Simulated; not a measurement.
# Sn2Nb2Si2, PBE: a self-consistent calculation at fixed positions

Program: an electronic-structure code (development build), plane waves with its own PAW datasets. The cell is a known structure type with other elements put in, at an estimated volume. It was generated, and needn't be a real material.

## Input

Lengths are in Å, energies in eV and positions fractional. Keys for the starting density, mixing and convergence are left out.

```yaml
crystal:
  lattice:
    - [3.38804381, 0.0, 0.0]
    - [0.0, 3.38804381, 0.0]
    - [0.0, 0.0, 8.54276715]
  atoms:
    - { symbol: Sn, position: [0.75, 0.75, 0.73063] }
    - { symbol: Sn, position: [0.25, 0.25, 0.26937] }
    - { symbol: Nb, position: [0.25, 0.25, 0.9146], spin: 1, spin_axis: [0.59055, 0.23457, 0.77216] }
    - { symbol: Nb, position: [0.75, 0.75, 0.0854], spin: 1, spin_axis: [-0.5012, -0.56067, -0.65913] }
    - { symbol: Si, position: [0.75, 0.75, 0.4152] }
    - { symbol: Si, position: [0.25, 0.25, 0.5848] }
kpoints:
  mp_grid: { grid: [5, 5, 2], shift: [0.0, 0.0, 0.5] }
magnetization:
  noncollinear: true
  spin_orbit: false
scf:
  occupations: { method: cold, width: 0.0448 }
hamiltonian:
  pseudopotentials: { kind: paw }
  xc: pbe
basis:
  ecutwfc: 420
```

## Result

- Free energy: -22422.0840 eV per cell, -3737.0140 eV per atom (its zero depends on the PAW datasets)
- Energy extrapolated to zero smearing: -22422.0836 eV per cell
- Valence electrons: 62
- k-points at the start of the run: 6
- Spin: spinor wavefunctions, with every site's spin moment under 0.01 μB

Electrons near each atom are the smooth valence density's integral over a sphere (radii in Å: Sn 1.40, Nb 1.40, Si 1.40). The spheres may overlap, only waves up to 11 Å⁻¹ are summed, and the values aren't ionic charges.

| Atom | Electrons |
|---|---|
| Sn 1 | 12.67 |
| Sn 2 | 12.67 |
| Nb 3 | 11.60 |
| Nb 4 | 11.60 |
| Si 5 | 3.51 |
| Si 6 | 3.51 |

Long-wave Fourier components of the smooth valence density, as its integral over the cell times exp(-iG·r), in electrons:

| h k l | d, Å | Re | Im |
|---|---|---|---|
| 0 0 1 | 8.543 | 11.4 | 0.00 |
| 0 0 2 | 4.271 | -9.19 | 0.00 |
| 0 1 1 | 3.149 | -8.30 | 0.00 |
| 0 1 -1 | 3.149 | 8.30 | 0.00 |
| 1 0 1 | 3.149 | -8.30 | 0.00 |
| 1 0 -1 | 3.149 | 8.30 | 0.00 |
| 0 0 3 | 2.848 | 5.14 | 0.00 |
| 0 1 2 | 2.654 | 12.6 | 0.00 |
| 0 1 -2 | 2.654 | -12.6 | 0.00 |
| 1 0 2 | 2.654 | 12.6 | 0.00 |
| 1 0 -2 | 2.654 | -12.6 | 0.00 |
| 1 1 0 | 2.396 | -23.9 | 0.00 |
| 1 -1 0 | 2.396 | 23.9 | 0.00 |
| 1 1 1 | 2.307 | -6.12 | 0.00 |

This state isn't known to be the ground state.
